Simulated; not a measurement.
# Ga3Ta, HSE06 with spin-orbit coupling: a self-consistent calculation at fixed positions

Program: an electronic-structure code (development build), plane waves with its own PAW datasets. The cell is strained, with displaced atoms. It was generated, and needn't be a real material.

## Input

Lengths are in Å, energies in eV and positions fractional. Keys for the starting density, mixing and convergence are left out.

```yaml
crystal:
  lattice:
    - [-0.002129, 3.778816, -0.00233]
    - [3.768359, -0.002129, -0.002369]
    - [1.885908, 1.891091, -4.441779]
  atoms:
    - { symbol: Ga, position: [0.470951, 0.454727, 0.035992] }
    - { symbol: Ta, position: [0.992511, 0.942933, 0.032066] }
    - { symbol: Ga, position: [0.66656, 0.310178, 0.495306] }
    - { symbol: Ga, position: [0.291646, 0.801511, 0.473377] }
kpoints:
  mp_grid: { grid: [3, 3, 2], shift: [0, 0, 0] }
magnetization:
  noncollinear: true
  spin_orbit: true
scf:
  occupations: { method: methfessel_paxton, width: 0.1241 }
hamiltonian:
  pseudopotentials: { kind: paw_fr }
  xc: hse06
basis:
  ecutwfc: 420
```

## Result

The hybrid ran on the mesh above. Its free energy and density were then corrected to a 5×5×4 mesh, by adding the change that a PBE run showed between the two meshes.

- Free energy: -21286.1221 eV per cell, -5321.5305 eV per atom (its zero depends on the PAW datasets)
- Valence electrons: 52
- k-points at the start of the run: 10
- Spin: spinor wavefunctions, with every site's spin moment under 0.01 μB

Electrons near each atom are the smooth valence density's integral over a sphere (radii in Å: Ga 1.40, Ta 1.40). The spheres may overlap, only waves up to 11 Å⁻¹ are summed, and the values aren't ionic charges.

| Atom | Electrons |
|---|---|
| Ga 1 | 12.42 |
| Ta 2 | 11.32 |
| Ga 3 | 12.38 |
| Ga 4 | 12.39 |

Long-wave Fourier components of the smooth valence density, as its integral over the cell times exp(-iG·r), in electrons:

| h k l | d, Å | Re | Im |
|---|---|---|---|
| 0 0 1 | 4.439 | -1.78 | -6.42 |
| 1 0 1 | 3.479 | 3.93 | 0.61 |
| 1 0 0 | 3.475 | -9.38 | -2.41 |
| 0 1 1 | 3.470 | -0.35 | 0.15 |
| 0 1 0 | 3.467 | -2.70 | 0.22 |
| 1 -1 0 | 2.670 | 0.09 | -9.86 |
| 1 1 1 | 2.667 | -2.36 | 5.15 |
| 1 0 2 | 2.331 | -7.10 | -0.79 |
| 0 1 2 | 2.329 | -5.75 | 1.46 |
| 1 0 -1 | 2.329 | 4.09 | -1.74 |
| 0 1 -1 | 2.326 | -3.64 | -1.17 |
| 1 -1 -1 | 2.288 | 24.4 | 5.56 |
| 1 -1 1 | 2.288 | 23.0 | 3.31 |
| 1 1 2 | 2.288 | 26.9 | -0.23 |

This state isn't known to be the ground state.
